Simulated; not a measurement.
# W2O4, PBE +U with spin-orbit coupling: a self-consistent calculation at fixed positions

Program: an electronic-structure code (development build), plane waves with its own PAW datasets. The cell is a known structure type with other elements put in, at an estimated volume. It was generated, and needn't be a real material.

## Input

Lengths are in Å, energies in eV and positions fractional. Keys for the starting density, mixing and convergence are left out.

```yaml
crystal:
  lattice:
    - [4.81362844, 0.0, 0.0]
    - [0.0, 4.81362844, 0.0]
    - [0.0, 0.0, 3.16424672]
  atoms:
    - { symbol: W, position: [0.0, 0.0, 0.0] }
    - { symbol: W, position: [0.5, 0.5, 0.5] }
    - { symbol: O, position: [0.304, 0.304, 0.0] }
    - { symbol: O, position: [0.696, 0.696, 0.0] }
    - { symbol: O, position: [0.804, 0.196, 0.5] }
    - { symbol: O, position: [0.196, 0.804, 0.5] }
kpoints:
  mp_grid: { grid: [4, 4, 6], shift: [0.5, 0.5, 0.0] }
magnetization:
  noncollinear: true
  spin_orbit: true
scf:
  occupations: { method: gaussian, width: 0.0152 }
hamiltonian:
  pseudopotentials: { kind: paw_fr }
  xc: pbe
  hubbard:
    projectors: all-electron-ortho-atomic
    sites: [{ species: W, l: d, u: 1.77, j: 0.87 }]
basis:
  ecutwfc: 420
```

## Result

- Free energy: -23086.3809 eV per cell, -3847.7302 eV per atom (its zero depends on the PAW datasets)
- Energy extrapolated to zero smearing: -23086.3805 eV per cell
- Valence electrons: 52
- k-points at the start of the run: 12
- Spin: spinor wavefunctions, with every site's spin moment under 0.01 μB

Electrons near each atom are the smooth valence density's integral over a sphere (radii in Å: W 1.40, O 0.95). The spheres may overlap, only waves up to 11 Å⁻¹ are summed, and the values aren't ionic charges.

| Atom | Electrons |
|---|---|
| W 1 | 12.60 |
| W 2 | 12.60 |
| O 3 | 5.75 |
| O 4 | 5.75 |
| O 5 | 5.75 |
| O 6 | 5.75 |

Eigenvalues of the Hubbard occupation matrices (spin and orbital together):

- W 1 5d: 0.28 0.28 0.31 0.31 0.33 0.33 0.52 0.52 0.60 0.60
- W 2 5d: 0.28 0.28 0.31 0.31 0.33 0.33 0.52 0.52 0.60 0.60

Long-wave Fourier components of the smooth valence density, as its integral over the cell times exp(-iG·r), in electrons:

| h k l | d, Å | Re | Im |
|---|---|---|---|
| 1 1 0 | 3.404 | 18.4 | 0.00 |
| 1 -1 0 | 3.404 | 18.4 | 0.00 |
| 0 1 1 | 2.644 | 7.06 | 0.00 |
| 0 1 -1 | 2.644 | 7.06 | 0.00 |
| 1 0 1 | 2.644 | 7.06 | 0.00 |
| 1 0 -1 | 2.644 | 7.06 | 0.00 |
| 0 2 0 | 2.407 | -0.70 | 0.00 |
| 2 0 0 | 2.407 | -0.70 | 0.00 |
| 1 1 1 | 2.317 | -12.8 | 0.00 |
| 1 1 -1 | 2.317 | -12.8 | 0.00 |
| 1 -1 1 | 2.317 | 12.8 | 0.00 |
| 1 -1 -1 | 2.317 | 12.8 | 0.00 |
| 1 2 0 | 2.153 | 7.92 | 0.00 |
| 1 -2 0 | 2.153 | -7.92 | 0.00 |

A later search on this cell and these settings reached a state 120 meV per atom lower, so the state above isn't the ground state.
